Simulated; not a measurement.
# Te4K4Mn2, PBE: a self-consistent calculation at fixed positions

Program: an electronic-structure code (development build), plane waves with its own PAW datasets. The cell matches entry 1539897 of the Crystallography Open Database, at 1.013 times its volume per atom.

## Input

Lengths are in Å, energies in eV and positions fractional. Keys for the starting density, mixing and convergence are left out.

```yaml
crystal:
  lattice:
    - [0.0, 0.0, 6.901967]
    - [7.509517, 0.0, 0.0]
    - [3.754758, 7.082223, -3.450983]
  atoms:
    - { symbol: Te, position: [0.8911, 0.31, 0.7822] }
    - { symbol: Te, position: [0.1089, 0.69, 0.2178] }
    - { symbol: Te, position: [0.6089, 0.0922, 0.2178] }
    - { symbol: Te, position: [0.3911, 0.9078, 0.7822] }
    - { symbol: K, position: [0.1445, 0.1835, 0.289] }
    - { symbol: K, position: [0.8555, 0.8165, 0.711] }
    - { symbol: K, position: [0.3555, 0.4725, 0.711] }
    - { symbol: K, position: [0.6445, 0.5275, 0.289] }
    - { symbol: Mn, position: [0.25, 0.0, 0.0] }
    - { symbol: Mn, position: [0.75, 0.0, 0.0] }
kpoints:
  mp_grid: { grid: [3, 3, 3], shift: [0.0, 0.0, 0.5] }
magnetization:
  spin_polarized: false
scf:
  occupations: { method: fermi_dirac }
  lower_state_search: "off"
hamiltonian:
  pseudopotentials: { kind: paw }
  xc: pbe
basis:
  ecutwfc: 420
```

## Result

- Free energy: -41871.9195 eV per cell, -4187.1920 eV per atom (its zero depends on the PAW datasets)
- Energy extrapolated to zero smearing: -41871.6651 eV per cell
- Valence electrons: 130
- k-points at the start of the run: 8
- Spin: not polarised

Electrons near each atom are the smooth valence density's integral over a sphere (radii in Å: Te 1.40, K 1.40, Mn 1.40). The spheres may overlap, only waves up to 11 Å⁻¹ are summed, and the values aren't ionic charges.

| Atom | Electrons |
|---|---|
| Te 1 | 14.13 |
| Te 2 | 14.13 |
| Te 3 | 14.13 |
| Te 4 | 14.13 |
| K 5 | 7.82 |
| K 6 | 7.82 |
| K 7 | 7.82 |
| K 8 | 7.82 |
| Mn 9 | 14.10 |
| Mn 10 | 14.10 |

Long-wave Fourier components of the smooth valence density, as its integral over the cell times exp(-iG·r), in electrons:

| h k l | d, Å | Re | Im |
|---|---|---|---|
| 0 0 1 | 7.082 | 31.9 | 0.00 |
| 0 1 0 | 6.635 | 32.0 | 0.00 |
| 0 1 1 | 6.635 | 32.0 | 0.00 |
| 1 1 1 | 4.129 | 22.6 | 0.00 |
| 1 -1 0 | 4.129 | -22.6 | 0.00 |
| 1 1 -1 | 4.129 | -22.6 | 0.00 |
| 1 -1 -2 | 4.129 | 22.6 | 0.00 |
| 0 1 2 | 3.997 | 27.8 | 0.00 |
| 0 1 -1 | 3.997 | 27.8 | 0.00 |
| 0 2 1 | 3.755 | -26.7 | 0.00 |
| 0 0 2 | 3.541 | -37.1 | 0.00 |
| 2 0 -1 | 3.451 | 42.3 | 0.00 |
| 0 2 0 | 3.317 | 18.1 | 0.00 |
| 0 2 2 | 3.317 | 18.1 | 0.00 |

This state isn't known to be the ground state.
